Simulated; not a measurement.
# Ru2V2, PBE: a self-consistent calculation at fixed positions

Program: an electronic-structure code (development build), plane waves with its own PAW datasets. The cell is strained, with displaced atoms. It was generated, and needn't be a real material.

## Input

Lengths are in Å, energies in eV and positions fractional. Keys for the starting density, mixing and convergence are left out.

```yaml
crystal:
  lattice:
    - [2.961856, 0.016309, -3.101813]
    - [0.006161, 2.972429, -0.009721]
    - [2.987919, -0.003987, 3.126779]
  atoms:
    - { symbol: Ru, position: [0.959133, 0.005462, 0.993231] }
    - { symbol: Ru, position: [0.540756, 0.98625, 0.504726] }
    - { symbol: V, position: [0.965848, 0.459038, 0.503581] }
    - { symbol: V, position: [0.461029, 0.514886, 0.017269] }
kpoints:
  mp_grid: { grid: [4, 6, 4], shift: [0.0, 0.5, 0.0] }
magnetization:
  spin_polarized: false
scf:
  occupations: { method: fermi_dirac }
  lower_state_search: "off"
hamiltonian:
  pseudopotentials: { kind: paw }
  xc: pbe
basis:
  ecutwfc: 420
```

## Result

- Free energy: -17582.8031 eV per cell, -4395.7008 eV per atom (its zero depends on the PAW datasets)
- Energy extrapolated to zero smearing: -17582.7175 eV per cell
- Valence electrons: 58
- k-points at the start of the run: 48
- Spin: not polarised

Electrons near each atom are the smooth valence density's integral over a sphere (radii in Å: Ru 1.40, V 1.40). The spheres may overlap, only waves up to 11 Å⁻¹ are summed, and the values aren't ionic charges.

| Atom | Electrons |
|---|---|
| Ru 1 | 15.39 |
| Ru 2 | 15.48 |
| V 3 | 12.69 |
| V 4 | 12.48 |

Long-wave Fourier components of the smooth valence density, as its integral over the cell times exp(-iG·r), in electrons:

| h k l | d, Å | Re | Im |
|---|---|---|---|
| 0 0 1 | 4.320 | -0.06 | 0.01 |
| 1 0 0 | 4.284 | 0.07 | 5.99 |
| 1 0 -1 | 3.114 | 3.13 | -5.17 |
| 1 0 1 | 2.975 | 2.00 | -2.63 |
| 0 1 0 | 2.972 | 2.87 | -0.85 |
| 1 1 0 | 2.451 | 0.61 | 0.84 |
| 0 1 -1 | 2.450 | -0.24 | 0.35 |
| 0 1 1 | 2.447 | -0.03 | 2.68 |
| 1 -1 0 | 2.434 | -0.29 | 7.42 |
| 0 0 2 | 2.160 | 25.1 | -1.44 |
| 1 1 -1 | 2.157 | 24.1 | 4.75 |
| 1 -1 -1 | 2.143 | 23.9 | 2.12 |
| 2 0 0 | 2.142 | 22.1 | 5.41 |
| 1 1 1 | 2.107 | 23.5 | 3.26 |

This state isn't known to be the ground state.
